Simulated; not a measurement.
# Hg6La2, PBE: a self-consistent calculation at fixed positions

Program: an electronic-structure code (development build), plane waves with its own PAW datasets. The cell is a known structure type with other elements put in, then strained and with its atoms displaced. It was generated, and needn't be a real material.

## Input

Lengths are in Å, energies in eV and positions fractional. Keys for the starting density, mixing and convergence are left out.

```yaml
crystal:
  lattice:
    - [6.601745, -0.168002, -0.166999]
    - [-3.446367, 5.67151, 0.086207]
    - [-0.124863, 0.002337, 4.884334]
  atoms:
    - { symbol: Hg, position: [0.822422, 0.64835, 0.256608] }
    - { symbol: Hg, position: [0.150132, 0.871807, 0.749587] }
    - { symbol: Hg, position: [0.330323, 0.149852, 0.306182] }
    - { symbol: Hg, position: [0.154182, 0.370497, 0.747219] }
    - { symbol: Hg, position: [0.812459, 0.166521, 0.320293] }
    - { symbol: Hg, position: [0.613979, 0.776839, 0.721441] }
    - { symbol: La, position: [0.299448, 0.640786, 0.225655] }
    - { symbol: La, position: [0.65186, 0.261769, 0.778085] }
kpoints:
  mp_grid: { grid: [3, 3, 4], shift: [0.5, 0.5, 0.5] }
magnetization:
  spin_polarized: false
scf:
  occupations: { method: fermi_dirac }
  lower_state_search: "off"
hamiltonian:
  pseudopotentials: { kind: paw }
  xc: pbe
basis:
  ecutwfc: 420
```

## Result

- Free energy: -95381.1606 eV per cell, -11922.6451 eV per atom (its zero depends on the PAW datasets)
- Energy extrapolated to zero smearing: -95381.0772 eV per cell
- Valence electrons: 142
- k-points at the start of the run: 18
- Spin: not polarised

Electrons near each atom are the smooth valence density's integral over a sphere (radii in Å: Hg 1.40, La 1.40). The spheres may overlap, only waves up to 11 Å⁻¹ are summed, and the values aren't ionic charges.

| Atom | Electrons |
|---|---|
| Hg 1 | 18.66 |
| Hg 2 | 18.74 |
| Hg 3 | 18.75 |
| Hg 4 | 18.84 |
| Hg 5 | 18.83 |
| Hg 6 | 18.75 |
| La 7 | 8.40 |
| La 8 | 8.44 |

Long-wave Fourier components of the smooth valence density, as its integral over the cell times exp(-iG·r), in electrons:

| h k l | d, Å | Re | Im |
|---|---|---|---|
| 1 -1 0 | 5.806 | 3.71 | -1.02 |
| 0 1 0 | 5.582 | 5.89 | 0.08 |
| 1 0 0 | 5.551 | 5.70 | -1.59 |
| 0 0 1 | 4.880 | -14.3 | 2.32 |
| 1 -1 -1 | 3.820 | 17.9 | -4.42 |
| 1 0 -1 | 3.746 | -17.3 | -3.06 |
| 0 1 -1 | 3.676 | 8.64 | 6.62 |
| 0 1 1 | 3.672 | -21.7 | 5.80 |
| 1 -1 1 | 3.657 | -20.1 | 0.07 |
| 1 0 1 | 3.589 | 18.8 | -3.58 |
| 1 -2 0 | 3.314 | -15.8 | -25.5 |
| 2 -1 0 | 3.294 | -16.5 | -7.03 |
| 1 1 0 | 3.171 | -15.2 | -6.48 |
| 2 -2 0 | 2.903 | -46.8 | -10.7 |

This state isn't known to be the ground state.
